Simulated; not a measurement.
# B2O6Ba2Na2, LDA with spin-orbit coupling: a self-consistent calculation at fixed positions

Program: an electronic-structure code (development build), plane waves with its own PAW datasets. The cell is strained, with displaced atoms. It was generated, and needn't be a real material.

## Input

Lengths are in Å, energies in eV and positions fractional. Keys for the starting density, mixing and convergence are left out.

```yaml
crystal:
  lattice:
    - [4.752988, 2.78633, 0.006498]
    - [4.775776, -2.825509, 0.03645]
    - [0.929721, 0.028908, -6.07891]
  atoms:
    - { symbol: B, position: [0.835172, 0.828305, 0.756411] }
    - { symbol: B, position: [0.164179, 0.166129, 0.247425] }
    - { symbol: O, position: [0.703302, 0.705254, 0.679443] }
    - { symbol: O, position: [0.300221, 0.298127, 0.326701] }
    - { symbol: Ba, position: [0.1593, 0.168253, 0.756224] }
    - { symbol: Ba, position: [0.832929, 0.834418, 0.243944] }
    - { symbol: O, position: [0.690525, 0.103863, 0.793769] }
    - { symbol: O, position: [0.897468, 0.309088, 0.209107] }
    - { symbol: O, position: [0.314835, 0.886078, 0.210045] }
    - { symbol: O, position: [0.100461, 0.689975, 0.787625] }
    - { symbol: Na, position: [0.498467, 0.496199, 0.005442] }
    - { symbol: Na, position: [0.500668, 0.504181, 0.49536] }
kpoints:
  mp_grid: { grid: [4, 4, 3], shift: [0.5, 0.0, 0.0] }
magnetization:
  noncollinear: true
  spin_orbit: true
scf:
  occupations: { method: fermi_dirac }
hamiltonian:
  pseudopotentials: { kind: paw_fr }
  xc: lda
basis:
  ecutwfc: 420
```

## Result

- Free energy: -18148.5893 eV per cell, -1512.3824 eV per atom (its zero depends on the PAW datasets)
- Energy extrapolated to zero smearing: -18148.5893 eV per cell
- Valence electrons: 80
- k-points at the start of the run: 24
- Spin: spinor wavefunctions, with every site's spin moment under 0.01 μB

Electrons near each atom are the smooth valence density's integral over a sphere (radii in Å: B 1.15, O 0.95, Ba 1.40, Na 1.40). The spheres may overlap, only waves up to 11 Å⁻¹ are summed, and the values aren't ionic charges.

| Atom | Electrons |
|---|---|
| B 1 | 5.82 |
| B 2 | 5.37 |
| O 3 | 5.83 |
| O 4 | 5.77 |
| Ba 5 | 7.38 |
| Ba 6 | 7.38 |
| O 7 | 5.82 |
| O 8 | 5.86 |
| O 9 | 5.80 |
| O 10 | 5.88 |
| Na 11 | 8.42 |
| Na 12 | 8.39 |

Long-wave Fourier components of the smooth valence density, as its integral over the cell times exp(-iG·r), in electrons:

| h k l | d, Å | Re | Im |
|---|---|---|---|
| 0 0 1 | 6.083 | 1.38 | -0.39 |
| 0 1 0 | 4.842 | -5.97 | 0.30 |
| 1 0 0 | 4.801 | -5.67 | 0.28 |
| 1 1 0 | 4.713 | 4.45 | 0.19 |
| 1 1 1 | 4.022 | -2.75 | -0.46 |
| 1 0 1 | 3.933 | -3.53 | 1.28 |
| 0 1 1 | 3.917 | -3.13 | 0.26 |
| 0 1 -1 | 3.672 | 8.88 | -0.84 |
| 1 0 -1 | 3.624 | 9.08 | -0.65 |
| 1 1 -1 | 3.486 | 13.2 | 1.12 |
| 0 0 2 | 3.041 | -17.9 | 0.24 |
| 1 -1 0 | 2.806 | 14.6 | 0.56 |
| 1 2 0 | 2.753 | -15.3 | -0.12 |
| 1 1 2 | 2.746 | 5.16 | -0.14 |

This state isn't known to be the ground state.
